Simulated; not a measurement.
# Pd10C4, PBE: a self-consistent calculation at fixed positions

Program: an electronic-structure code (development build), plane waves with its own PAW datasets. The cell is a known structure type with other elements put in, then strained and with its atoms displaced. It was generated, and needn't be a real material.

## Input

Lengths are in Å, energies in eV and positions fractional. Keys for the starting density, mixing and convergence are left out.

```yaml
crystal:
  lattice:
    - [0.003776, 5.033867, -0.017042]
    - [6.552319, -2.512061, 0.01328]
    - [0.682555, 0.019189, -5.540043]
  atoms:
    - { symbol: Pd, position: [0.622484, 0.06953, 0.797472] }
    - { symbol: Pd, position: [0.459896, 0.984602, 0.253459] }
    - { symbol: Pd, position: [0.722853, 0.407233, 0.675085] }
    - { symbol: Pd, position: [0.423365, 0.566996, 0.819943] }
    - { symbol: Pd, position: [0.242282, 0.584525, 0.302447] }
    - { symbol: Pd, position: [0.631739, 0.407274, 0.161379] }
    - { symbol: C, position: [0.423344, 0.215713, 0.88511] }
    - { symbol: C, position: [0.227228, 0.755176, 0.563313] }
    - { symbol: C, position: [0.589006, 0.807367, 0.090683] }
    - { symbol: C, position: [0.768738, 0.171454, 0.383077] }
    - { symbol: Pd, position: [0.244258, 0.182222, 0.556547] }
    - { symbol: Pd, position: [0.977186, 0.80498, 0.960221] }
    - { symbol: Pd, position: [0.79998, 0.802436, 0.408092] }
    - { symbol: Pd, position: [0.993837, 0.193177, 0.079099] }
kpoints:
  mp_grid: { grid: [4, 3, 3], shift: [0.0, 0.0, 0.0] }
magnetization:
  spin_polarized: false
scf:
  occupations: { method: fermi_dirac }
  lower_state_search: "off"
hamiltonian:
  pseudopotentials: { kind: paw }
  xc: pbe
basis:
  ecutwfc: 420
```

## Result

- Free energy: -70719.6500 eV per cell, -5051.4036 eV per atom (its zero depends on the PAW datasets)
- Energy extrapolated to zero smearing: -70719.5345 eV per cell
- Valence electrons: 196
- k-points at the start of the run: 19
- Spin: not polarised

Electrons near each atom are the smooth valence density's integral over a sphere (radii in Å: Pd 1.40, C 1.06). The spheres may overlap, only waves up to 11 Å⁻¹ are summed, and the values aren't ionic charges.

| Atom | Electrons |
|---|---|
| Pd 1 | 18.12 |
| Pd 2 | 18.13 |
| Pd 3 | 17.92 |
| Pd 4 | 17.46 |
| Pd 5 | 17.51 |
| Pd 6 | 17.46 |
| C 7 | 4.16 |
| C 8 | 3.44 |
| C 9 | 3.87 |
| C 10 | 3.78 |
| Pd 11 | 17.42 |
| Pd 12 | 17.30 |
| Pd 13 | 17.40 |
| Pd 14 | 17.55 |

Long-wave Fourier components of the smooth valence density, as its integral over the cell times exp(-iG·r), in electrons:

| h k l | d, Å | Re | Im |
|---|---|---|---|
| 0 1 0 | 6.506 | 1.73 | -7.38 |
| 0 0 1 | 5.540 | 7.94 | -7.86 |
| 1 0 0 | 4.696 | -19.9 | 12.7 |
| 1 -1 0 | 4.694 | 4.95 | -4.82 |
| 0 1 1 | 4.497 | 13.0 | -6.07 |
| 0 1 -1 | 3.986 | -10.6 | 4.33 |
| 1 0 1 | 3.674 | -1.84 | 1.13 |
| 1 -1 -1 | 3.650 | -11.7 | -1.48 |
| 1 -1 1 | 3.517 | 7.57 | 10.4 |
| 1 0 -1 | 3.497 | 11.3 | 15.8 |
| 1 1 0 | 3.287 | 10.1 | 11.3 |
| 1 -2 0 | 3.285 | -3.70 | -4.34 |
| 0 2 0 | 3.253 | -0.75 | -7.63 |
| 0 2 1 | 2.967 | 12.3 | 3.65 |

This state isn't known to be the ground state.
